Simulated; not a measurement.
# Ba2Pt2Cl6, r2SCAN: a self-consistent calculation at fixed positions

Program: an electronic-structure code (development build), plane waves with its own PAW datasets. The cell is a known structure type with other elements put in, at an estimated volume. It was generated, and needn't be a real material.

## Input

Lengths are in Å, energies in eV and positions fractional. Keys for the starting density, mixing and convergence are left out.

```yaml
crystal:
  lattice:
    - [6.852876, 0.0, 0.0]
    - [-3.426438, 5.93477, 0.0]
    - [0.0, 0.0, 5.394911]
  atoms:
    - { symbol: Ba, position: [0.33333, 0.66667, 0.24064] }
    - { symbol: Ba, position: [0.66667, 0.33333, 0.74064] }
    - { symbol: Pt, position: [0.0, 0.0, 0.99046] }
    - { symbol: Pt, position: [0.0, 0.0, 0.49046] }
    - { symbol: Cl, position: [0.16846, 0.33692, 0.73768] }
    - { symbol: Cl, position: [0.66308, 0.83154, 0.74047] }
    - { symbol: Cl, position: [0.16846, 0.83154, 0.74047] }
    - { symbol: Cl, position: [0.83154, 0.66308, 0.24047] }
    - { symbol: Cl, position: [0.33692, 0.16846, 0.24047] }
    - { symbol: Cl, position: [0.83154, 0.16846, 0.24047] }
kpoints:
  mp_grid: { grid: [3, 3, 4], shift: [0.0, 0.0, 0.5] }
magnetization:
  spin_polarized: false
scf:
  occupations: { method: fermi_dirac }
  lower_state_search: "off"
hamiltonian:
  pseudopotentials: { kind: paw }
  xc: r2scan
basis:
  ecutwfc: 500
```

## Result

- Free energy: -43515.2053 eV per cell, -4351.5205 eV per atom (its zero depends on the PAW datasets)
- Energy extrapolated to zero smearing: -43515.1218 eV per cell
- Valence electrons: 98
- k-points at the start of the run: 12
- Spin: not polarised

Electrons near each atom are the smooth valence density's integral over a sphere (radii in Å: Ba 1.40, Pt 1.40, Cl 1.28). The spheres may overlap, only waves up to 11 Å⁻¹ are summed, and the values aren't ionic charges.

| Atom | Electrons |
|---|---|
| Ba 1 | 7.29 |
| Ba 2 | 7.29 |
| Pt 3 | 17.37 |
| Pt 4 | 17.38 |
| Cl 5 | 6.40 |
| Cl 6 | 6.40 |
| Cl 7 | 6.40 |
| Cl 8 | 6.40 |
| Cl 9 | 6.40 |
| Cl 10 | 6.40 |

Long-wave Fourier components of the smooth valence density, as its integral over the cell times exp(-iG·r), in electrons:

| h k l | d, Å | Re | Im |
|---|---|---|---|
| 0 1 0 | 5.935 | 29.6 | 0.00 |
| 1 0 0 | 5.935 | 29.6 | 0.00 |
| 1 -1 0 | 5.935 | 29.6 | 0.00 |
| 0 0 1 | 5.395 | -0.10 | -0.01 |
| 0 1 1 | 3.992 | 0.29 | 0.08 |
| 0 1 -1 | 3.992 | -0.20 | 0.07 |
| 1 0 1 | 3.992 | -0.29 | 0.07 |
| 1 0 -1 | 3.992 | 0.22 | 0.07 |
| 1 -1 1 | 3.992 | 0.22 | -0.07 |
| 1 -1 -1 | 3.992 | -0.29 | -0.07 |
| 1 1 0 | 3.426 | 24.5 | 0.00 |
| 1 -2 0 | 3.426 | 24.5 | 0.00 |
| 2 -1 0 | 3.426 | 24.5 | 0.00 |
| 0 2 0 | 2.967 | 7.90 | 0.00 |

This state isn't known to be the ground state.
